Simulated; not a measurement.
# Rh3Pa, PBE: a self-consistent calculation at fixed positions

Program: an electronic-structure code (development build), plane waves with its own PAW datasets. The cell matches entry 1523566 of the Crystallography Open Database, at 1.017 times its volume per atom.

## Input

Lengths are in Å, energies in eV and positions fractional. Keys for the starting density, mixing and convergence are left out.

```yaml
crystal:
  lattice:
    - [4.060152, 0.0, 0.0]
    - [0.0, 4.060152, 0.0]
    - [0.0, 0.0, 4.060152]
  atoms:
    - { symbol: Rh, position: [0.0, 0.5, 0.5] }
    - { symbol: Rh, position: [0.5, 0.0, 0.5] }
    - { symbol: Rh, position: [0.5, 0.5, 0.0] }
    - { symbol: Pa, position: [0.0, 0.0, 0.0] }
kpoints:
  mp_grid: { grid: [5, 5, 5], shift: [0.5, 0.5, 0.5] }
magnetization:
  spin_polarized: false
scf:
  occupations: { method: fermi_dirac }
  lower_state_search: "off"
hamiltonian:
  pseudopotentials: { kind: paw }
  xc: pbe
basis:
  ecutwfc: 420
```

## Result

- Free energy: -32860.0649 eV per cell, -8215.0162 eV per atom (its zero depends on the PAW datasets)
- Energy extrapolated to zero smearing: -32860.0063 eV per cell
- Valence electrons: 64
- k-points at the start of the run: 10
- Spin: not polarised

Electrons near each atom are the smooth valence density's integral over a sphere (radii in Å: Rh 1.40, Pa 1.40). The spheres may overlap, only waves up to 11 Å⁻¹ are summed, and the values aren't ionic charges.

| Atom | Electrons |
|---|---|
| Rh 1 | 16.38 |
| Rh 2 | 16.38 |
| Rh 3 | 16.38 |
| Pa 4 | 9.93 |

Long-wave Fourier components of the smooth valence density, as its integral over the cell times exp(-iG·r), in electrons:

| h k l | d, Å | Re | Im |
|---|---|---|---|
| 0 0 1 | 4.060 | -5.85 | 0.00 |
| 0 1 0 | 4.060 | -5.85 | 0.00 |
| 1 0 0 | 4.060 | -5.85 | 0.00 |
| 0 1 1 | 2.871 | -6.01 | 0.00 |
| 0 1 -1 | 2.871 | -6.01 | 0.00 |
| 1 0 1 | 2.871 | -6.01 | 0.00 |
| 1 0 -1 | 2.871 | -6.01 | 0.00 |
| 1 1 0 | 2.871 | -6.01 | 0.00 |
| 1 -1 0 | 2.871 | -6.01 | 0.00 |
| 1 1 1 | 2.344 | 27.5 | 0.00 |
| 1 1 -1 | 2.344 | 27.5 | 0.00 |
| 1 -1 1 | 2.344 | 27.5 | 0.00 |
| 1 -1 -1 | 2.344 | 27.5 | 0.00 |
| 0 0 2 | 2.030 | 22.1 | 0.00 |

This state isn't known to be the ground state.
